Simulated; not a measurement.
# Ge4La4, PBE: a self-consistent calculation at fixed positions

Program: an electronic-structure code (development build), plane waves with its own PAW datasets. The cell is strained, with displaced atoms. It was generated, and needn't be a real material.

## Input

Lengths are in Å, energies in eV and positions fractional. Keys for the starting density, mixing and convergence are left out.

```yaml
crystal:
  lattice:
    - [4.404468, 0.106892, 0.039625]
    - [2.040852, -6.314102, 0.239391]
    - [-0.058625, 0.215176, -6.678069]
  atoms:
    - { symbol: Ge, position: [0.379503, 0.227508, 0.436507] }
    - { symbol: Ge, position: [0.533994, 0.842697, 0.023865] }
    - { symbol: Ge, position: [0.574613, 0.811458, 0.508323] }
    - { symbol: Ge, position: [0.403401, 0.178335, 0.100217] }
    - { symbol: La, position: [0.032557, 0.902994, 0.259869] }
    - { symbol: La, position: [0.929523, 0.084275, 0.758035] }
    - { symbol: La, position: [0.271062, 0.554344, 0.731141] }
    - { symbol: La, position: [0.747661, 0.47265, 0.279644] }
kpoints:
  mp_grid: { grid: [4, 3, 3], shift: [0.0, 0.5, 0.0] }
magnetization:
  spin_polarized: false
scf:
  occupations: { method: fermi_dirac, width: 0.0253 }
  lower_state_search: "off"
hamiltonian:
  pseudopotentials: { kind: paw }
  xc: pbe
basis:
  ecutwfc: 420
```

## Result

- Free energy: -42182.3526 eV per cell, -5272.7941 eV per atom (its zero depends on the PAW datasets)
- Energy extrapolated to zero smearing: -42182.3469 eV per cell
- Valence electrons: 100
- k-points at the start of the run: 19
- Spin: not polarised

Electrons near each atom are the smooth valence density's integral over a sphere (radii in Å: Ge 1.40, La 1.40). The spheres may overlap, only waves up to 11 Å⁻¹ are summed, and the values aren't ionic charges.

| Atom | Electrons |
|---|---|
| Ge 1 | 13.38 |
| Ge 2 | 13.46 |
| Ge 3 | 13.29 |
| Ge 4 | 13.54 |
| La 5 | 8.56 |
| La 6 | 8.32 |
| La 7 | 8.32 |
| La 8 | 8.50 |

Long-wave Fourier components of the smooth valence density, as its integral over the cell times exp(-iG·r), in electrons:

| h k l | d, Å | Re | Im |
|---|---|---|---|
| 0 0 1 | 6.666 | -4.39 | -13.8 |
| 0 1 0 | 6.351 | 17.0 | 0.39 |
| 0 1 -1 | 4.761 | 12.7 | 4.43 |
| 0 1 1 | 4.451 | 0.62 | -3.31 |
| 1 0 0 | 4.224 | -28.0 | -5.24 |
| 1 1 0 | 4.094 | -19.4 | -1.50 |
| 1 0 1 | 3.572 | 0.04 | 7.24 |
| 1 0 -1 | 3.563 | -1.42 | -9.08 |
| 1 1 -1 | 3.553 | 2.43 | -13.1 |
| 1 1 1 | 3.427 | -1.82 | 8.86 |
| 0 0 2 | 3.333 | 12.2 | -4.92 |
| 0 2 0 | 3.176 | -16.0 | 4.74 |
| 1 -1 0 | 3.131 | 8.47 | 1.63 |
| 0 1 -2 | 3.037 | 9.30 | 11.2 |

This state isn't known to be the ground state.
